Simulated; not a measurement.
# Pt2, a composed functional: a self-consistent calculation at fixed positions

Program: an electronic-structure code (development build), plane waves with its own PAW datasets. The system is an isolated atom, molecule or cluster in a periodic box.

## Input

Lengths are in Å, energies in eV and positions fractional. Keys for the starting density, mixing and convergence are left out.

```yaml
crystal:
  lattice:
    - [9.841043, 0.0, 0.0]
    - [0.0, 9.841043, 0.0]
    - [0.0, 0.0, 9.841043]
  atoms:
    - { symbol: Pt, position: [0.5, 0.5, 0.369439446], spin: 2.0 }
    - { symbol: Pt, position: [0.5, 0.5, 0.630560554] }
kpoints:
  mp_grid: { grid: [1, 1, 1], shift: [0, 0, 0] }
magnetization:
  spin_polarized: true
scf:
  occupations: { method: gaussian, width: 0.1149 }
hamiltonian:
  pseudopotentials: { kind: paw }
  xc:
    exchange: pbe
    correlation: pbe
    exx: { coeff: 0.115, omega: 0.217 }
basis:
  ecutwfc: 420
```

## Result

- Free energy: -25040.3871 eV per cell, -12520.1936 eV per atom (its zero depends on the PAW datasets)
- Energy extrapolated to zero smearing: -25040.3871 eV per cell
- Valence electrons: 36
- k-points at the start of the run: 1
- Spin: collinear
- Total spin moment of the cell: about 2.0 μB

Electrons near each atom are the smooth valence density's integral over a sphere (radii in Å: Pt 1.40). The spheres may overlap, only waves up to 11 Å⁻¹ are summed, and the values aren't ionic charges. The spin moments are the program's own, from other spheres that don't overlap.

| Atom | Electrons | Spin moment, μB |
|---|---|---|
| Pt 1 | 16.56 | 0.90 |
| Pt 2 | 16.56 | 0.90 |

Long-wave Fourier components of the smooth valence density, as its integral over the cell times exp(-iG·r), in electrons:

| h k l | d, Å | Re | Im |
|---|---|---|---|
| 0 0 1 | 9.841 | -23.6 | 0.00 |
| 0 1 0 | 9.841 | -34.1 | 0.00 |
| 1 0 0 | 9.841 | -34.1 | 0.00 |
| 0 1 1 | 6.959 | 22.3 | 0.00 |
| 0 1 -1 | 6.959 | 22.3 | 0.00 |
| 1 0 1 | 6.959 | 22.3 | 0.00 |
| 1 0 -1 | 6.959 | 22.3 | 0.00 |
| 1 1 0 | 6.959 | 32.3 | 0.00 |
| 1 -1 0 | 6.959 | 32.3 | 0.00 |
| 1 1 1 | 5.682 | -21.2 | 0.00 |
| 1 1 -1 | 5.682 | -21.2 | 0.00 |
| 1 -1 1 | 5.682 | -21.2 | 0.00 |
| 1 -1 -1 | 5.682 | -21.2 | 0.00 |
| 0 0 2 | 4.920 | -1.61 | 0.00 |

This state isn't known to be the ground state.
